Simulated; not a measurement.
# TePb2I6, r2SCAN: a self-consistent calculation at fixed positions

Program: an electronic-structure code (development build), plane waves with its own PAW datasets. The cell is disordered. It was generated, and needn't be a real material.

## Input

Lengths are in Å, energies in eV and positions fractional. Keys for the starting density, mixing and convergence are left out.

```yaml
crystal:
  lattice:
    - [7.827011, 0.235579, 0.056525]
    - [0.771328, 7.641524, 0.248359]
    - [0.809465, -0.745869, 6.741437]
  atoms:
    - { symbol: Te, position: [0.092338, 0.52234, 0.486521] }
    - { symbol: Pb, position: [0.22147, 0.164857, 0.78155] }
    - { symbol: Pb, position: [0.677602, 0.94074, 0.642456] }
    - { symbol: I, position: [0.667935, 0.413275, 0.738003] }
    - { symbol: I, position: [0.167863, 0.618235, 0.97969] }
    - { symbol: I, position: [0.455281, 0.271708, 0.186705] }
    - { symbol: I, position: [0.334116, 0.867485, 0.346014] }
    - { symbol: I, position: [0.877321, 0.019976, 0.107536] }
    - { symbol: I, position: [0.739027, 0.595334, 0.211793] }
kpoints:
  mp_grid: { grid: [3, 3, 3], shift: [0.5, 0.0, 0.5] }
magnetization:
  spin_polarized: false
scf:
  occupations: { method: fermi_dirac }
  lower_state_search: "off"
hamiltonian:
  pseudopotentials: { kind: paw }
  xc: r2scan
basis:
  ecutwfc: 500
```

## Result

- Free energy: -76003.1692 eV per cell, -8444.7966 eV per atom (its zero depends on the PAW datasets)
- Energy extrapolated to zero smearing: -76003.0333 eV per cell
- Valence electrons: 146
- k-points at the start of the run: 14
- Spin: not polarised

Electrons near each atom are the smooth valence density's integral over a sphere (radii in Å: Te 1.40, Pb 1.40, I 1.40). The spheres may overlap, only waves up to 11 Å⁻¹ are summed, and the values aren't ionic charges.

| Atom | Electrons |
|---|---|
| Te 1 | 13.77 |
| Pb 2 | 11.70 |
| Pb 3 | 11.66 |
| I 4 | 14.99 |
| I 5 | 14.96 |
| I 6 | 14.96 |
| I 7 | 14.98 |
| I 8 | 15.00 |
| I 9 | 14.97 |

Long-wave Fourier components of the smooth valence density, as its integral over the cell times exp(-iG·r), in electrons:

| h k l | d, Å | Re | Im |
|---|---|---|---|
| 1 0 0 | 7.696 | -3.73 | -0.37 |
| 0 1 0 | 7.593 | -10.5 | 1.23 |
| 0 0 1 | 6.757 | 7.43 | -13.9 |
| 1 1 0 | 5.827 | -4.43 | 12.8 |
| 1 0 1 | 5.447 | 4.31 | 6.49 |
| 0 1 -1 | 5.267 | -14.3 | -4.41 |
| 1 -1 0 | 5.063 | -6.80 | -12.9 |
| 0 1 1 | 4.854 | 14.5 | -9.26 |
| 1 0 -1 | 4.774 | 8.24 | -1.70 |
| 1 1 1 | 4.496 | 20.1 | 13.4 |
| 1 -1 1 | 4.359 | 10.3 | -4.44 |
| 1 1 -1 | 4.334 | 15.6 | 17.2 |
| 2 0 0 | 3.848 | -29.4 | -13.9 |
| 1 -1 -1 | 3.801 | 24.5 | -3.91 |

This state isn't known to be the ground state.
